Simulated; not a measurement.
# Hg4La4I2, BLYP: a self-consistent calculation at fixed positions

Program: an electronic-structure code (development build), plane waves with its own PAW datasets. The cell is a known structure type with other elements put in, at an estimated volume. It was generated, and needn't be a real material.

## Input

Lengths are in Å, energies in eV and positions fractional. Keys for the starting density, mixing and convergence are left out.

```yaml
crystal:
  lattice:
    - [9.065096, 0.0, 0.0]
    - [0.0, 9.065096, 0.0]
    - [0.0, 0.0, 4.535581]
  atoms:
    - { symbol: Hg, position: [0.3805, 0.8805, 0.0] }
    - { symbol: Hg, position: [0.1195, 0.3805, 0.0] }
    - { symbol: Hg, position: [0.6195, 0.1195, 0.0] }
    - { symbol: Hg, position: [0.8805, 0.6195, 0.0] }
    - { symbol: La, position: [0.17368, 0.67368, 0.5] }
    - { symbol: La, position: [0.32632, 0.17368, 0.5] }
    - { symbol: La, position: [0.82632, 0.32632, 0.5] }
    - { symbol: La, position: [0.67368, 0.82632, 0.5] }
    - { symbol: I, position: [0.0, 0.0, 0.0] }
    - { symbol: I, position: [0.5, 0.5, 0.0] }
kpoints:
  mp_grid: { grid: [2, 2, 4], shift: [0.0, 0.0, 0.5] }
magnetization:
  spin_polarized: false
scf:
  occupations: { method: cold, width: 0.2878 }
  lower_state_search: "off"
hamiltonian:
  pseudopotentials: { kind: paw }
  xc: blyp
basis:
  ecutwfc: 420
```

## Result

- Free energy: -95505.7366 eV per cell, -9550.5737 eV per atom (its zero depends on the PAW datasets)
- Energy extrapolated to zero smearing: -95505.6750 eV per cell
- Valence electrons: 158
- k-points at the start of the run: 6
- Spin: not polarised

Electrons near each atom are the smooth valence density's integral over a sphere (radii in Å: Hg 1.40, La 1.40, I 1.40). The spheres may overlap, only waves up to 11 Å⁻¹ are summed, and the values aren't ionic charges.

| Atom | Electrons |
|---|---|
| Hg 1 | 18.61 |
| Hg 2 | 18.61 |
| Hg 3 | 18.61 |
| Hg 4 | 18.61 |
| La 5 | 8.10 |
| La 6 | 8.10 |
| La 7 | 8.10 |
| La 8 | 8.10 |
| I 9 | 15.05 |
| I 10 | 15.05 |

Long-wave Fourier components of the smooth valence density, as its integral over the cell times exp(-iG·r), in electrons:

| h k l | d, Å | Re | Im |
|---|---|---|---|
| 1 1 0 | 6.410 | -15.8 | 0.00 |
| 1 -1 0 | 6.410 | -15.8 | 0.00 |
| 0 0 1 | 4.536 | 64.5 | 0.00 |
| 0 2 0 | 4.532 | 15.7 | 0.00 |
| 2 0 0 | 4.532 | 15.7 | 0.00 |
| 1 2 0 | 4.054 | 24.7 | 0.00 |
| 1 -2 0 | 4.054 | -24.7 | 0.00 |
| 2 1 0 | 4.054 | -24.7 | 0.00 |
| 2 -1 0 | 4.054 | 24.7 | 0.00 |
| 1 1 1 | 3.703 | -2.52 | 0.00 |
| 1 1 -1 | 3.703 | -2.52 | 0.00 |
| 1 -1 1 | 3.703 | -2.52 | 0.00 |
| 1 -1 -1 | 3.703 | -2.52 | 0.00 |
| 0 2 1 | 3.206 | 35.1 | 0.00 |

This state isn't known to be the ground state.
